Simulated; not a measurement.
# Ru5Lu5, r2SCAN: a self-consistent calculation at fixed positions

Program: an electronic-structure code (development build), plane waves with its own PAW datasets. The cell is a slab in vacuum. It was generated, and needn't be a real material.

## Input

Lengths are in Å, energies in eV and positions fractional. Keys for the starting density, mixing and convergence are left out.

```yaml
crystal:
  lattice:
    - [3.558664, 0.0, 0.0]
    - [-0.054865, -3.411389, 0.0]
    - [0.0, 0.0, 25.544784]
  atoms:
    - { symbol: Ru, position: [0.513881, 0.523785, 0.030633] }
    - { symbol: Ru, position: [0.544912, 0.470366, 0.1717] }
    - { symbol: Ru, position: [0.617824, 0.439197, 0.30453] }
    - { symbol: Ru, position: [0.552463, 0.37871, 0.426672] }
    - { symbol: Ru, position: [0.648651, 0.338958, 0.563242] }
    - { symbol: Lu, position: [0.978492, 0.969809, 0.104442] }
    - { symbol: Lu, position: [0.098102, 0.998889, 0.238415] }
    - { symbol: Lu, position: [0.102397, 0.925076, 0.367341] }
    - { symbol: Lu, position: [0.095347, 0.93995, 0.498632] }
    - { symbol: Lu, position: [0.116235, 0.854287, 0.629229] }
kpoints:
  mp_grid: { grid: [5, 5, 1], shift: [0.0, 0.0, 0.0] }
magnetization:
  spin_polarized: false
scf:
  occupations: { method: cold, width: 0.0153 }
  lower_state_search: "off"
hamiltonian:
  pseudopotentials: { kind: paw }
  xc: r2scan
basis:
  ecutwfc: 500
```

## Result

- Free energy: -103170.8252 eV per cell, -10317.0825 eV per atom (its zero depends on the PAW datasets)
- Energy extrapolated to zero smearing: -103170.8250 eV per cell
- Valence electrons: 205
- k-points at the start of the run: 13
- Spin: not polarised

Electrons near each atom are the smooth valence density's integral over a sphere (radii in Å: Ru 1.40, Lu 1.40). The spheres may overlap, only waves up to 11 Å⁻¹ are summed, and the values aren't ionic charges.

| Atom | Electrons |
|---|---|
| Ru 1 | 14.71 |
| Ru 2 | 15.01 |
| Ru 3 | 15.06 |
| Ru 4 | 15.08 |
| Ru 5 | 15.06 |
| Lu 6 | 22.87 |
| Lu 7 | 22.97 |
| Lu 8 | 23.08 |
| Lu 9 | 22.98 |
| Lu 10 | 22.81 |

Long-wave Fourier components of the smooth valence density, as the integral over the cell of the density times exp(-iG·r), in electrons:

| h k l | d, Å | Re | Im |
|---|---|---|---|
| 0 0 1 | 25.545 | -48.3 | -73.5 |
| 0 0 2 | 12.772 | 16.9 | -34.4 |
| 0 0 3 | 8.515 | 1.04 | 2.12 |
| 0 0 4 | 6.386 | -16.7 | -17.3 |
| 0 0 5 | 5.109 | 6.38 | -13.0 |
| 0 0 6 | 4.258 | -1.23 | 0.88 |
| 0 0 7 | 3.649 | -28.1 | 6.44 |
| 1 0 0 | 3.558 | 31.4 | -18.5 |
| 1 0 1 | 3.524 | -17.5 | 9.85 |
| 1 0 -1 | 3.524 | -16.2 | 22.9 |
| 1 0 2 | 3.428 | -4.11 | -10.2 |
| 1 0 -2 | 3.428 | -7.31 | 18.6 |
| 0 1 0 | 3.411 | 36.5 | 12.1 |
| 0 1 1 | 3.381 | -26.9 | -14.1 |

This state isn't known to be the ground state.
